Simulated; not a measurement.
# BaMg2Li2Si2H, r2SCAN: a self-consistent calculation at fixed positions

Program: an electronic-structure code (development build), plane waves with its own PAW datasets. The cell is a crystal's, with a point defect. It was generated, and needn't be a real material.

## Input

Lengths are in Å, energies in eV and positions fractional. Keys for the starting density, mixing and convergence are left out.

```yaml
crystal:
  lattice:
    - [2.394729, 4.084162, -0.070952]
    - [-2.304663, 4.032163, -0.055325]
    - [-2.364327, 1.188422, 8.918384]
  atoms:
    - { symbol: Ba, position: [0.015504, 0.989191, 0.99961] }
    - { symbol: Mg, position: [0.874838, 0.254252, 0.589087] }
    - { symbol: Mg, position: [0.126468, 0.73499, 0.411542] }
    - { symbol: Li, position: [0.419289, 0.155056, 0.282938] }
    - { symbol: Li, position: [0.568032, 0.871949, 0.70578] }
    - { symbol: Si, position: [0.7517, 0.489209, 0.274859] }
    - { symbol: Si, position: [0.24717, 0.524213, 0.727707] }
    - { symbol: H, position: [0.727277, 0.961311, 0.503636] }
kpoints:
  mp_grid: { grid: [5, 5, 2], shift: [0.0, 0.5, 0.0] }
magnetization:
  spin_polarized: false
scf:
  occupations: { method: fermi_dirac }
  lower_state_search: "off"
hamiltonian:
  pseudopotentials: { kind: paw }
  xc: r2scan
basis:
  ecutwfc: 500
```

## Result

- Free energy: -11523.1738 eV per cell, -1440.3967 eV per atom (its zero depends on the PAW datasets)
- Energy extrapolated to zero smearing: -11523.1181 eV per cell
- Valence electrons: 45
- k-points at the start of the run: 26
- Spin: not polarised

Electrons near each atom are the smooth valence density's integral over a sphere (radii in Å: Ba 1.40, Mg 1.40, Li 1.40, Si 1.40, H 0.66). The spheres may overlap, only waves up to 11 Å⁻¹ are summed, and the values aren't ionic charges.

| Atom | Electrons |
|---|---|
| Ba 1 | 7.34 |
| Mg 2 | 8.87 |
| Mg 3 | 8.89 |
| Li 4 | 2.71 |
| Li 5 | 2.73 |
| Si 6 | 3.11 |
| Si 7 | 3.11 |
| H 8 | 0.62 |

Long-wave Fourier components of the smooth valence density, as its integral over the cell times exp(-iG·r), in electrons:

| h k l | d, Å | Re | Im |
|---|---|---|---|
| 0 0 1 | 8.928 | -10.8 | 0.03 |
| 0 0 2 | 4.464 | 5.20 | -0.24 |
| 1 0 0 | 4.045 | 12.5 | 0.15 |
| 1 1 0 | 4.029 | 12.0 | 1.10 |
| 0 1 1 | 3.977 | 9.72 | 0.68 |
| 1 0 -1 | 3.948 | 0.45 | -1.37 |
| 0 1 0 | 3.868 | 3.64 | 0.45 |
| 1 1 1 | 3.849 | 1.30 | -0.84 |
| 1 1 -1 | 3.518 | -7.24 | -1.39 |
| 1 0 1 | 3.467 | -7.88 | -1.19 |
| 0 1 2 | 3.436 | -6.48 | -0.14 |
| 1 0 -2 | 3.292 | 1.95 | 0.29 |
| 0 1 -1 | 3.235 | -0.93 | -0.50 |
| 1 1 2 | 3.187 | 0.88 | 0.50 |

This state isn't known to be the ground state.
